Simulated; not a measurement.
# Ti2Te4, a composed functional: a self-consistent calculation at fixed positions

Program: an electronic-structure code (development build), plane waves with its own PAW datasets. The cell is a known structure type with other elements put in, at an estimated volume. It was generated, and needn't be a real material.

## Input

Lengths are in Å, energies in eV and positions fractional. Keys for the starting density, mixing and convergence are left out.

```yaml
crystal:
  lattice:
    - [1.746784, 3.025515, 0.0]
    - [-1.746784, 3.025515, 0.0]
    - [0.0, 0.0, 13.863079]
  atoms:
    - { symbol: Ti, position: [0.3333, 0.3334, 0.25] }
    - { symbol: Ti, position: [0.6666, 0.6667, 0.75] }
    - { symbol: Te, position: [0.3333, 0.3334, 0.625] }
    - { symbol: Te, position: [0.6666, 0.6667, 0.125] }
    - { symbol: Te, position: [0.3333, 0.3334, 0.875] }
    - { symbol: Te, position: [0.6667, 0.6667, 0.375] }
kpoints:
  mp_grid: { grid: [6, 6, 2], shift: [0.0, 0.0, 0.5] }
magnetization:
  spin_polarized: false
scf:
  occupations: { method: fermi_dirac, width: 0.0982 }
  lower_state_search: "off"
hamiltonian:
  pseudopotentials: { kind: paw }
  xc: { exchange: r2scan, correlation: pbe }
basis:
  ecutwfc: 500
```

## Result

- Free energy: -32989.4200 eV per cell, -5498.2367 eV per atom (its zero depends on the PAW datasets)
- Energy extrapolated to zero smearing: -32989.3824 eV per cell
- Valence electrons: 88
- k-points at the start of the run: 36
- Spin: not polarised

Electrons near each atom are the smooth valence density's integral over a sphere (radii in Å: Ti 1.40, Te 1.40). The spheres may overlap, only waves up to 11 Å⁻¹ are summed, and the values aren't ionic charges.

| Atom | Electrons |
|---|---|
| Ti 1 | 11.13 |
| Ti 2 | 11.13 |
| Te 3 | 14.31 |
| Te 4 | 14.31 |
| Te 5 | 14.31 |
| Te 6 | 14.31 |

Long-wave Fourier components of the smooth valence density, as its integral over the cell times exp(-iG·r), in electrons:

| h k l | d, Å | Re | Im |
|---|---|---|---|
| 0 0 2 | 6.931 | -21.3 | 0.00 |
| 0 0 4 | 3.466 | -26.1 | 0.00 |
| 1 0 0 | 3.026 | -26.5 | -0.01 |
| 0 1 0 | 3.026 | -26.5 | 0.01 |
| 1 1 0 | 3.026 | -26.5 | 0.00 |
| 1 0 1 | 2.956 | 10.3 | 0.00 |
| 1 0 -1 | 2.956 | -10.3 | 0.00 |
| 0 1 1 | 2.956 | 10.3 | 0.00 |
| 0 1 -1 | 2.956 | -10.3 | 0.00 |
| 1 1 1 | 2.956 | -10.3 | 0.00 |
| 1 1 -1 | 2.956 | 10.3 | -0.01 |
| 1 0 2 | 2.773 | 6.89 | 0.01 |
| 1 0 -2 | 2.773 | 6.90 | 0.00 |
| 0 1 2 | 2.773 | 6.90 | 0.00 |

This state isn't known to be the ground state.
